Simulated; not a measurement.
# Ag4Hg4As4S12, a composed functional: a self-consistent calculation at fixed positions

Program: an electronic-structure code (development build), plane waves with its own PAW datasets. The cell is disordered. It was generated, and needn't be a real material.

## Input

Lengths are in Å, energies in eV and positions fractional. Keys for the starting density, mixing and convergence are left out.

```yaml
crystal:
  lattice:
    - [8.771321, 0.506368, 1.018868]
    - [-1.207868, 8.860338, -0.175883]
    - [-0.970492, -0.357129, 6.928562]
  atoms:
    - { symbol: Ag, position: [0.519439, 0.002386, 0.348295] }
    - { symbol: Ag, position: [0.333451, 0.340841, 0.371437] }
    - { symbol: Ag, position: [0.627127, 0.295261, 0.684192] }
    - { symbol: Ag, position: [0.915104, 0.867339, 0.561428] }
    - { symbol: Hg, position: [0.6371, 0.61895, 0.946799] }
    - { symbol: Hg, position: [0.67213, 0.401582, 0.263486] }
    - { symbol: Hg, position: [0.895229, 0.193673, 0.422086] }
    - { symbol: Hg, position: [0.165751, 0.01988, 0.307966] }
    - { symbol: As, position: [0.319946, 0.110849, 0.682444] }
    - { symbol: As, position: [0.339948, 0.633016, 0.16067] }
    - { symbol: As, position: [0.774369, 0.150277, 0.021606] }
    - { symbol: As, position: [0.171172, 0.418959, 0.900135] }
    - { symbol: S, position: [0.063898, 0.475823, 0.515832] }
    - { symbol: S, position: [0.9376, 0.611453, 0.808604] }
    - { symbol: S, position: [0.030907, 0.882999, 0.961826] }
    - { symbol: S, position: [0.023856, 0.142906, 0.790855] }
    - { symbol: S, position: [0.967058, 0.517948, 0.161222] }
    - { symbol: S, position: [0.781374, 0.869481, 0.170671] }
    - { symbol: S, position: [0.382017, 0.574258, 0.686357] }
    - { symbol: S, position: [0.629499, 0.954901, 0.741667] }
    - { symbol: S, position: [0.467175, 0.19963, 0.029844] }
    - { symbol: S, position: [0.211039, 0.74714, 0.488784] }
    - { symbol: S, position: [0.37252, 0.879924, 0.920756] }
    - { symbol: S, position: [0.651591, 0.644426, 0.540511] }
kpoints:
  mp_grid: { grid: [2, 2, 3], shift: [0.0, 0.5, 0.5] }
magnetization:
  spin_polarized: false
scf:
  occupations: { method: cold, width: 0.0362 }
  lower_state_search: "off"
hamiltonian:
  pseudopotentials: { kind: paw }
  xc: { exchange: r2scan, correlation: pbe }
basis:
  ecutwfc: 500
```

## Result

- Free energy: -116028.4999 eV per cell, -4834.5208 eV per atom (its zero depends on the PAW datasets)
- Energy extrapolated to zero smearing: -116028.4991 eV per cell
- Valence electrons: 288
- k-points at the start of the run: 6
- Spin: not polarised

Electrons near each atom are the smooth valence density's integral over a sphere (radii in Å: Ag 1.40, Hg 1.40, As 1.40, S 1.32). The spheres may overlap, only waves up to 11 Å⁻¹ are summed, and the values aren't ionic charges.

| Atom | Electrons |
|---|---|
| Ag 1 | 17.76 |
| Ag 2 | 17.82 |
| Ag 3 | 17.79 |
| Ag 4 | 17.80 |
| Hg 5 | 18.42 |
| Hg 6 | 18.46 |
| Hg 7 | 18.48 |
| Hg 8 | 18.48 |
| As 9 | 13.59 |
| As 10 | 13.54 |
| As 11 | 13.56 |
| As 12 | 13.53 |
| S 13 | 5.02 |
| S 14 | 5.01 |
| S 15 | 4.95 |
| S 16 | 5.07 |
| S 17 | 5.01 |
| S 18 | 5.02 |
| S 19 | 5.00 |
| S 20 | 5.02 |
| S 21 | 5.08 |
| S 22 | 5.00 |
| S 23 | 4.94 |
| S 24 | 5.02 |

Long-wave Fourier components of the smooth valence density, as the integral over the cell of the density times exp(-iG·r), in electrons:

| h k l | d, Å | Re | Im |
|---|---|---|---|
| 0 1 0 | 8.903 | 7.45 | -35.3 |
| 1 0 0 | 8.813 | -16.9 | 10.5 |
| 0 0 1 | 6.993 | -20.6 | -19.9 |
| 1 -1 0 | 6.533 | 13.1 | -10.2 |
| 1 1 0 | 6.024 | 23.1 | 5.13 |
| 0 1 -1 | 5.648 | -20.8 | 24.8 |
| 1 0 -1 | 5.561 | -4.21 | 1.94 |
| 1 0 1 | 5.398 | -18.3 | 13.3 |
| 0 1 1 | 5.362 | -37.1 | 14.7 |
| 1 -1 1 | 4.814 | -2.23 | 26.0 |
| 1 -1 -1 | 4.735 | -12.2 | 10.2 |
| 1 1 -1 | 4.699 | 11.8 | 7.14 |
| 0 2 0 | 4.452 | 13.2 | -5.84 |
| 1 1 1 | 4.440 | -12.1 | -29.8 |

This state isn't known to be the ground state.
